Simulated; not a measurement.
# Li2Rb4Se2O8, a composed functional: a self-consistent calculation at fixed positions

Program: an electronic-structure code (development build), plane waves with its own PAW datasets. The cell is a known structure type with other elements put in, at an estimated volume. It was generated, and needn't be a real material.

## Input

Lengths are in Å, energies in eV and positions fractional. Keys for the starting density, mixing and convergence are left out.

```yaml
crystal:
  lattice:
    - [5.731943, 0.0, 0.0]
    - [2.865972, -5.784432, 0.0]
    - [0.0, 0.0, -7.892633]
  atoms:
    - { symbol: Li, position: [0.7056, 0.5888, 0.9726] }
    - { symbol: Li, position: [0.2944, 0.4112, 0.4726] }
    - { symbol: Rb, position: [0.1061, 0.7878, 0.20742] }
    - { symbol: Rb, position: [0.8939, 0.2122, 0.70742] }
    - { symbol: Rb, position: [0.43594, 0.12812, 0.05767] }
    - { symbol: Rb, position: [0.56406, 0.87188, 0.55767] }
    - { symbol: Se, position: [0.1931, 0.6138, 0.7609] }
    - { symbol: Se, position: [0.8069, 0.3862, 0.2609] }
    - { symbol: O, position: [0.1344, 0.7312, 0.5803] }
    - { symbol: O, position: [0.8656, 0.2688, 0.0803] }
    - { symbol: O, position: [0.3281, 0.3438, 0.7289] }
    - { symbol: O, position: [0.6719, 0.6562, 0.2289] }
    - { symbol: O, position: [0.3799, 0.6866, 0.8606] }
    - { symbol: O, position: [0.6201, 0.3134, 0.3606] }
    - { symbol: O, position: [0.9335, 0.6866, 0.8606] }
    - { symbol: O, position: [0.0665, 0.3134, 0.3606] }
kpoints:
  mp_grid: { grid: [4, 3, 3], shift: [0.0, 0.5, 0.5] }
magnetization:
  spin_polarized: false
scf:
  occupations: { method: fermi_dirac }
  lower_state_search: "off"
hamiltonian:
  pseudopotentials: { kind: paw }
  xc: { exchange: r2scan, correlation: pbesol }
basis:
  ecutwfc: 500
```

## Result

- Free energy: -29073.4820 eV per cell, -1817.0926 eV per atom (its zero depends on the PAW datasets)
- Energy extrapolated to zero smearing: -29073.4303 eV per cell
- Valence electrons: 122
- k-points at the start of the run: 14
- Spin: not polarised

Electrons near each atom are the smooth valence density's integral over a sphere (radii in Å: Li 1.40, Rb 1.40, Se 1.40, O 0.95). The spheres may overlap, only waves up to 11 Å⁻¹ are summed, and the values aren't ionic charges.

| Atom | Electrons |
|---|---|
| Li 1 | 3.64 |
| Li 2 | 3.64 |
| Rb 3 | 7.51 |
| Rb 4 | 7.51 |
| Rb 5 | 7.50 |
| Rb 6 | 7.50 |
| Se 7 | 19.80 |
| Se 8 | 19.80 |
| O 9 | 5.98 |
| O 10 | 5.98 |
| O 11 | 5.97 |
| O 12 | 5.97 |
| O 13 | 6.00 |
| O 14 | 6.00 |
| O 15 | 5.99 |
| O 16 | 5.99 |

Long-wave Fourier components of the smooth valence density, as its integral over the cell times exp(-iG·r), in electrons:

| h k l | d, Å | Re | Im |
|---|---|---|---|
| 0 1 0 | 5.784 | -28.5 | 0.00 |
| 1 0 0 | 5.136 | 10.5 | 0.00 |
| 1 1 0 | 5.136 | 10.5 | 0.00 |
| 0 1 1 | 4.666 | -20.5 | 2.93 |
| 0 1 -1 | 4.666 | 20.5 | 2.93 |
| 1 0 1 | 4.305 | 29.5 | 2.61 |
| 1 0 -1 | 4.305 | -29.5 | 2.61 |
| 1 1 1 | 4.305 | -29.5 | -2.62 |
| 1 1 -1 | 4.305 | 29.5 | -2.62 |
| 0 0 2 | 3.946 | -29.4 | 0.69 |
| 0 1 2 | 3.260 | 22.1 | -13.6 |
| 0 1 -2 | 3.260 | 22.1 | 13.6 |
| 1 2 0 | 3.200 | -24.6 | 0.00 |
| 1 -1 0 | 3.200 | -24.6 | 0.00 |

This state isn't known to be the ground state.
